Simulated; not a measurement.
# CoS4Mo2, r2SCAN: a self-consistent calculation at fixed positions

Program: an electronic-structure code (development build), plane waves with its own PAW datasets. The cell is strained, with displaced atoms. It was generated, and needn't be a real material.

## Input

Lengths are in Å, energies in eV and positions fractional. Keys for the starting density, mixing and convergence are left out.

```yaml
crystal:
  lattice:
    - [0.007447, 3.35301, -0.017216]
    - [3.791437, -1.695229, 5.205973]
    - [2.904326, 0.033599, -5.18017]
  atoms:
    - { symbol: Co, position: [0.035908, 0.001261, 0.990007] }
    - { symbol: S, position: [0.380861, 0.719435, 0.029397] }
    - { symbol: S, position: [0.669119, 0.285993, 0.998211] }
    - { symbol: S, position: [0.092617, 0.19273, 0.437034] }
    - { symbol: S, position: [0.870828, 0.784933, 0.561799] }
    - { symbol: Mo, position: [0.231644, 0.511966, 0.294784] }
    - { symbol: Mo, position: [0.754336, 0.489037, 0.690939] }
kpoints:
  mp_grid: { grid: [6, 3, 4], shift: [0.0, 0.5, 0.5] }
magnetization:
  spin_polarized: true
scf:
  occupations: { method: methfessel_paxton, width: 0.0298 }
hamiltonian:
  pseudopotentials: { kind: paw }
  xc: r2scan
basis:
  ecutwfc: 500
```

## Result

- Free energy: -18694.4767 eV per cell, -2670.6395 eV per atom (its zero depends on the PAW datasets)
- Energy extrapolated to zero smearing: -18694.4767 eV per cell
- Valence electrons: 69
- k-points at the start of the run: 36
- Spin: collinear
- Total spin moment of the cell: about 1.9 μB

Electrons near each atom are the smooth valence density's integral over a sphere (radii in Å: Co 1.39, S 1.32, Mo 1.40). The spheres may overlap, only waves up to 11 Å⁻¹ are summed, and the values aren't ionic charges. The spin moments are the program's own, from other spheres that don't overlap.

| Atom | Electrons | Spin moment, μB |
|---|---|---|
| Co 1 | 16.45 | 1.95 |
| S 2 | 5.49 | 0.04 |
| S 3 | 5.59 | 0.03 |
| S 4 | 5.42 | 0.01 |
| S 5 | 5.58 | 0.02 |
| Mo 6 | 12.78 | 0.04 |
| Mo 7 | 12.65 | -0.12 |

Long-wave Fourier components of the smooth valence density, as its integral over the cell times exp(-iG·r), in electrons:

| h k l | d, Å | Re | Im |
|---|---|---|---|
| 0 1 0 | 5.852 | -7.08 | 0.17 |
| 0 0 1 | 5.400 | 8.52 | -0.21 |
| 0 1 -1 | 5.187 | 18.9 | -1.47 |
| 0 1 1 | 3.337 | 15.2 | 0.80 |
| 1 -1 0 | 3.224 | 11.4 | -2.18 |
| 1 0 0 | 3.222 | 14.7 | -1.79 |
| 0 2 -1 | 3.187 | 10.4 | -0.35 |
| 0 1 -2 | 2.966 | 20.4 | -3.29 |
| 1 -1 1 | 2.933 | 21.4 | -0.02 |
| 0 2 0 | 2.926 | 18.4 | -0.73 |
| 1 0 -1 | 2.905 | 20.6 | -3.58 |
| 0 0 2 | 2.700 | 8.24 | -0.22 |
| 1 0 1 | 2.647 | -7.84 | -2.84 |
| 1 -1 -1 | 2.629 | -7.28 | -3.31 |

This state isn't known to be the ground state.
